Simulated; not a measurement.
# Hg4Sr2La4, PBE: a self-consistent calculation at fixed positions

Program: an electronic-structure code (development build), plane waves with its own PAW datasets. The cell is a known structure type with other elements put in, at an estimated volume. It was generated, and needn't be a real material.

## Input

Lengths are in Å, energies in eV and positions fractional. Keys for the starting density, mixing and convergence are left out.

```yaml
crystal:
  lattice:
    - [2.254563, 3.905015, 0.0]
    - [-2.254563, 3.905015, 0.0]
    - [0.0, 0.0, 19.340692]
  atoms:
    - { symbol: Hg, position: [0.33333, 0.33334, 0.1736] }
    - { symbol: Hg, position: [0.66667, 0.66666, 0.6736] }
    - { symbol: Hg, position: [0.33333, 0.33334, 0.3264] }
    - { symbol: Hg, position: [0.66667, 0.66666, 0.8264] }
    - { symbol: Sr, position: [0.0, 0.0, 0.0] }
    - { symbol: Sr, position: [0.0, 0.0, 0.5] }
    - { symbol: La, position: [0.33333, 0.33334, 0.60916] }
    - { symbol: La, position: [0.66667, 0.66666, 0.10916] }
    - { symbol: La, position: [0.33333, 0.33334, 0.89084] }
    - { symbol: La, position: [0.66667, 0.66666, 0.39084] }
kpoints:
  mp_grid: { grid: [5, 5, 1], shift: [0.0, 0.0, 0.0] }
magnetization:
  spin_polarized: false
scf:
  occupations: { method: cold, width: 0.0255 }
  lower_state_search: "off"
hamiltonian:
  pseudopotentials: { kind: paw }
  xc: pbe
basis:
  ecutwfc: 420
```

## Result

- Free energy: -87337.8966 eV per cell, -8733.7897 eV per atom (its zero depends on the PAW datasets)
- Energy extrapolated to zero smearing: -87337.8966 eV per cell
- Valence electrons: 144
- k-points at the start of the run: 5
- Spin: not polarised

Electrons near each atom are the smooth valence density's integral over a sphere (radii in Å: Hg 1.40, Sr 1.40, La 1.40). The spheres may overlap, only waves up to 11 Å⁻¹ are summed, and the values aren't ionic charges.

| Atom | Electrons |
|---|---|
| Hg 1 | 18.72 |
| Hg 2 | 18.72 |
| Hg 3 | 18.72 |
| Hg 4 | 18.72 |
| Sr 5 | 8.18 |
| Sr 6 | 8.18 |
| La 7 | 8.34 |
| La 8 | 8.34 |
| La 9 | 8.34 |
| La 10 | 8.34 |

Long-wave Fourier components of the smooth valence density, as its integral over the cell times exp(-iG·r), in electrons:

| h k l | d, Å | Re | Im |
|---|---|---|---|
| 0 0 2 | 9.670 | -17.7 | 0.00 |
| 0 0 4 | 4.835 | -34.8 | 0.00 |
| 1 1 0 | 3.905 | -29.2 | 0.00 |
| 0 1 0 | 3.905 | -29.2 | 0.00 |
| 1 0 0 | 3.905 | -29.2 | 0.00 |
| 1 1 1 | 3.828 | 33.2 | 0.00 |
| 1 1 -1 | 3.828 | -33.2 | 0.00 |
| 0 1 1 | 3.828 | -33.2 | 0.00 |
| 0 1 -1 | 3.828 | 33.2 | 0.00 |
| 1 0 1 | 3.828 | -33.2 | 0.00 |
| 1 0 -1 | 3.828 | 33.2 | 0.00 |
| 0 1 2 | 3.621 | 25.2 | 0.00 |
| 0 1 -2 | 3.621 | 25.2 | 0.00 |
| 1 1 2 | 3.621 | 25.2 | 0.00 |

This state isn't known to be the ground state.
